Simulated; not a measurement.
# Ni2O4H2, PBE: a self-consistent calculation at fixed positions

Program: an electronic-structure code (development build), plane waves with its own PAW datasets. The cell is a known structure type with other elements put in, at an estimated volume. It was generated, and needn't be a real material.

## Input

Lengths are in Å, energies in eV and positions fractional. Keys for the starting density, mixing and convergence are left out.

```yaml
crystal:
  lattice:
    - [4.78164938, 0.0, 0.0]
    - [0.0, 4.22592221, 0.0]
    - [0.0, 0.0, 2.9076569]
  atoms:
    - { symbol: Ni, position: [0.0, 0.256, 0.0], spin: 2, spin_axis: [-0.33638, 0.29552, 0.89416] }
    - { symbol: Ni, position: [0.5, 0.744, 0.5], spin: 2, spin_axis: [-0.04826, -0.23078, -0.97181] }
    - { symbol: O, position: [0.364, 0.469, 0.0] }
    - { symbol: O, position: [0.864, 0.531, 0.5] }
    - { symbol: O, position: [0.667, 0.003, 0.0] }
    - { symbol: O, position: [0.167, 0.997, 0.5] }
    - { symbol: H, position: [0.5275, 0.211, 0.0] }
    - { symbol: H, position: [0.0275, 0.789, 0.5] }
kpoints:
  mp_grid: { grid: [4, 4, 6], shift: [0.5, 0.0, 0.0] }
magnetization:
  noncollinear: true
  spin_orbit: false
scf:
  occupations: { method: fermi_dirac }
hamiltonian:
  pseudopotentials: { kind: paw }
  xc: pbe
basis:
  ecutwfc: 420
```

## Result

- Free energy: -13977.6752 eV per cell, -1747.2094 eV per atom (its zero depends on the PAW datasets)
- Energy extrapolated to zero smearing: -13977.6316 eV per cell
- Valence electrons: 62
- k-points at the start of the run: 24
- Spin: spinor wavefunctions
- Total spin moment of the cell: about (-1.7, 0.3, -0.3) μB

Electrons near each atom are the smooth valence density's integral over a sphere (radii in Å: Ni 1.38, O 0.95, H 0.66). The spheres may overlap, only waves up to 11 Å⁻¹ are summed, and the values aren't ionic charges. The spin moments are the program's own, under a smooth weight round each atom that overlaps its neighbours', so an atom can show some of a neighbour's spin and they needn't add up to the total.

| Atom | Electrons | Spin moment (x, y, z), μB |
|---|---|---|
| Ni 1 | 18.27 | -0.70, 0.12, -0.14 |
| Ni 2 | 18.27 | -0.70, 0.12, -0.14 |
| O 3 | 5.66 | -0.16, 0.03, -0.03 |
| O 4 | 5.66 | -0.16, 0.03, -0.03 |
| O 5 | 5.78 | -0.14, 0.02, -0.03 |
| O 6 | 5.78 | -0.14, 0.02, -0.03 |
| H 7 | 0.88 | -0.06, 0.01, -0.01 |
| H 8 | 0.88 | -0.06, 0.01, -0.01 |

Long-wave Fourier components of the smooth valence density, as the integral over the cell of the density times exp(-iG·r), in electrons:

| h k l | d, Å | Re | Im |
|---|---|---|---|
| 0 1 0 | 4.226 | -0.64 | 0.00 |
| 1 1 0 | 3.167 | -0.99 | -25.2 |
| 1 -1 0 | 3.167 | 0.99 | 25.2 |
| 1 0 1 | 2.484 | 14.6 | 1.03 |
| 1 0 -1 | 2.484 | 14.6 | 1.03 |
| 0 1 1 | 2.395 | 0.00 | -26.2 |
| 0 1 -1 | 2.395 | 0.00 | -26.2 |
| 2 0 0 | 2.391 | 19.8 | 0.62 |
| 1 1 1 | 2.142 | -0.07 | 10.6 |
| 1 1 -1 | 2.142 | -0.07 | 10.6 |
| 1 -1 1 | 2.142 | -0.07 | 10.6 |
| 1 -1 -1 | 2.142 | -0.07 | 10.6 |
| 0 2 0 | 2.113 | -9.94 | 0.00 |
| 2 1 0 | 2.081 | -3.00 | -11.7 |

This state isn't known to be the ground state.
